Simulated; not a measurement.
# CdTlS2Br2Li2P2, r2SCAN: a self-consistent calculation at fixed positions

Program: an electronic-structure code (development build), plane waves with its own PAW datasets. The cell is a stack of two films. It was generated, and needn't be a real material.

## Input

Lengths are in Å, energies in eV and positions fractional. Keys for the starting density, mixing and convergence are left out.

```yaml
crystal:
  lattice:
    - [7.090999, -0.006516, 0.007764]
    - [0.003702, -4.022674, -0.005295]
    - [0.009417, 0.011305, 8.637997]
  atoms:
    - { symbol: Cd, position: [0.767737, 0.699439, 0.173801] }
    - { symbol: Tl, position: [0.250534, 0.723944, 0.198772] }
    - { symbol: S, position: [0.011315, 0.164924, 0.261786] }
    - { symbol: S, position: [0.538838, 0.308884, 0.074443] }
    - { symbol: Br, position: [0.241659, 0.669119, 0.786959] }
    - { symbol: Br, position: [0.236489, 0.213074, 0.500476] }
    - { symbol: Li, position: [0.913363, 0.740128, 0.543475] }
    - { symbol: Li, position: [0.572344, 0.210681, 0.794117] }
    - { symbol: P, position: [0.481221, 0.640419, 0.544486] }
    - { symbol: P, position: [0.030303, 0.240803, 0.784537] }
kpoints:
  mp_grid: { grid: [3, 5, 2], shift: [0.0, 0.5, 0.5] }
magnetization:
  spin_polarized: false
scf:
  occupations: { method: fermi_dirac }
  lower_state_search: "off"
hamiltonian:
  pseudopotentials: { kind: paw }
  xc: r2scan
basis:
  ecutwfc: 500
```

## Result

- Free energy: -29050.6996 eV per cell, -2905.0700 eV per atom (its zero depends on the PAW datasets)
- Energy extrapolated to zero smearing: -29050.6281 eV per cell
- Valence electrons: 75
- k-points at the start of the run: 15
- Spin: not polarised

Electrons near each atom are the smooth valence density's integral over a sphere (radii in Å: Cd 1.40, Tl 1.40, S 1.32, Br 1.40, Li 1.40, P 1.39). The spheres may overlap, only waves up to 11 Å⁻¹ are summed, and the values aren't ionic charges.

| Atom | Electrons |
|---|---|
| Cd 1 | 18.63 |
| Tl 2 | 11.28 |
| S 3 | 5.31 |
| S 4 | 5.27 |
| Br 5 | 6.16 |
| Br 6 | 6.14 |
| Li 7 | 2.30 |
| Li 8 | 2.44 |
| P 9 | 4.13 |
| P 10 | 4.22 |

Long-wave Fourier components of the smooth valence density, as its integral over the cell times exp(-iG·r), in electrons:

| h k l | d, Å | Re | Im |
|---|---|---|---|
| 0 0 1 | 8.638 | 7.02 | -21.0 |
| 1 0 0 | 7.091 | 2.68 | -2.85 |
| 1 0 1 | 5.487 | 8.00 | 6.19 |
| 1 0 -1 | 5.475 | -12.5 | 12.2 |
| 0 0 2 | 4.319 | -17.9 | -19.9 |
| 0 1 0 | 4.023 | -8.28 | 15.5 |
| 1 0 2 | 3.692 | 2.15 | 1.16 |
| 1 0 -2 | 3.685 | -17.5 | -3.88 |
| 0 1 -1 | 3.650 | -19.3 | 3.69 |
| 0 1 1 | 3.643 | 12.6 | 8.55 |
| 2 0 0 | 3.546 | -16.8 | 0.09 |
| 1 1 0 | 3.502 | -2.57 | -1.76 |
| 1 -1 0 | 3.496 | 9.54 | -3.42 |
| 2 0 1 | 3.283 | -2.33 | 13.9 |

This state isn't known to be the ground state.
